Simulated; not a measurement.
# LiCl, a composed functional: a self-consistent calculation at fixed positions

Program: an electronic-structure code (development build), plane waves with its own PAW datasets. The cell is a known structure type with other elements put in, at an estimated volume, with no exact symmetry. It was generated, and needn't be a real material.

## Input

Lengths are in Å, energies in eV and positions fractional. Keys for the starting density, mixing and convergence are left out.

```yaml
crystal:
  lattice:
    - [0.00467842, 2.44743491, 2.40735791]
    - [2.44763274, 0.01272511, 2.39931022]
    - [2.46193348, 2.45368896, -0.00157663]
  atoms:
    - { symbol: Li, position: [0.995762, 0.988107, 0.020472] }
    - { symbol: Cl, position: [0.472891, 0.512728, 0.475275] }
kpoints:
  mp_grid: { grid: [6, 6, 6], shift: [0.0, 0.5, 0.0] }
magnetization:
  spin_polarized: false
scf:
  occupations: { method: gaussian, width: 0.0652 }
  lower_state_search: "off"
hamiltonian:
  pseudopotentials: { kind: paw }
  xc: { exchange: { b88: 0.81, rpbe: 0.19 }, correlation: pbesol }
basis:
  ecutwfc: 420
```

## Result

- Free energy: -1295.1752 eV per cell, -647.5876 eV per atom (its zero depends on the PAW datasets)
- Energy extrapolated to zero smearing: -1295.1752 eV per cell
- Valence electrons: 10
- k-points at the start of the run: 108
- Spin: not polarised

Electrons near each atom are the smooth valence density's integral over a sphere (radii in Å: Li 1.40, Cl 1.28). The spheres may overlap, only waves up to 11 Å⁻¹ are summed, and the values aren't ionic charges.

| Atom | Electrons |
|---|---|
| Li 1 | 3.02 |
| Cl 2 | 6.34 |

Long-wave Fourier components of the smooth valence density, as its integral over the cell times exp(-iG·r), in electrons:

| h k l | d, Å | Re | Im |
|---|---|---|---|
| 0 0 1 | 2.818 | -1.44 | -0.75 |
| 1 1 1 | 2.816 | -1.36 | -0.86 |
| 1 0 0 | 2.809 | -1.40 | -0.51 |
| 0 1 0 | 2.796 | -1.42 | 0.40 |
| 0 1 1 | 2.452 | 4.15 | 0.10 |
| 1 0 1 | 2.444 | 3.99 | 0.62 |
| 1 1 0 | 2.404 | 4.01 | 0.38 |
| 1 1 2 | 1.738 | 2.04 | 0.08 |
| 1 -1 0 | 1.724 | 2.05 | 0.11 |
| 1 0 -1 | 1.720 | 2.05 | 0.22 |
| 2 1 1 | 1.716 | 1.99 | 0.28 |
| 1 2 1 | 1.713 | 2.04 | 0.18 |
| 0 1 -1 | 1.712 | 1.99 | 0.11 |
| 0 1 2 | 1.480 | 1.02 | -0.27 |

This state isn't known to be the ground state.
